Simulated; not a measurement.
# SnNi, PBE: a self-consistent calculation at fixed positions

Program: an electronic-structure code (development build), plane waves with its own PAW datasets. The cell is a known structure type with other elements put in, then strained and with its atoms displaced. It was generated, and needn't be a real material.

## Input

Lengths are in Å, energies in eV and positions fractional. Keys for the starting density, mixing and convergence are left out.

```yaml
crystal:
  lattice:
    - [3.253327, -0.104978, 0.005837]
    - [-0.104978, 3.215698, -0.009742]
    - [0.005837, -0.009742, 3.493731]
  atoms:
    - { symbol: Sn, position: [0.988878, 0.946625, 0.007885] }
    - { symbol: Ni, position: [0.486696, 0.535958, 0.472978] }
kpoints:
  mp_grid: { grid: [6, 6, 5], shift: [0.5, 0.5, 0.5] }
magnetization:
  spin_polarized: false
scf:
  occupations: { method: fermi_dirac }
  lower_state_search: "off"
hamiltonian:
  pseudopotentials: { kind: paw }
  xc: pbe
basis:
  ecutwfc: 420
```

## Result

- Free energy: -11863.7523 eV per cell, -5931.8762 eV per atom (its zero depends on the PAW datasets)
- Energy extrapolated to zero smearing: -11863.7317 eV per cell
- Valence electrons: 32
- k-points at the start of the run: 90
- Spin: not polarised

Electrons near each atom are the smooth valence density's integral over a sphere (radii in Å: Sn 1.40, Ni 1.38). The spheres may overlap, only waves up to 11 Å⁻¹ are summed, and the values aren't ionic charges.

| Atom | Electrons |
|---|---|
| Sn 1 | 12.25 |
| Ni 2 | 17.45 |

Long-wave Fourier components of the smooth valence density, as its integral over the cell times exp(-iG·r), in electrons:

| h k l | d, Å | Re | Im |
|---|---|---|---|
| 0 0 1 | 3.494 | -5.20 | -2.93 |
| 1 0 0 | 3.248 | -5.43 | -0.57 |
| 0 1 0 | 3.211 | -5.58 | 6.02 |
| 1 0 1 | 2.383 | 18.0 | 3.13 |
| 1 0 -1 | 2.375 | 18.3 | -0.28 |
| 0 1 -1 | 2.371 | 16.9 | -2.22 |
| 1 -1 0 | 2.361 | 17.5 | 1.96 |
| 0 1 1 | 2.357 | 18.0 | 1.12 |
| 1 1 0 | 2.213 | 16.7 | 0.69 |
| 1 -1 1 | 1.962 | -4.31 | -6.34 |
| 1 -1 -1 | 1.950 | -5.24 | -2.51 |
| 1 1 -1 | 1.871 | -5.16 | 5.13 |
| 1 1 1 | 1.868 | -5.46 | 1.39 |
| 0 0 2 | 1.747 | 13.1 | 2.68 |

This state isn't known to be the ground state.
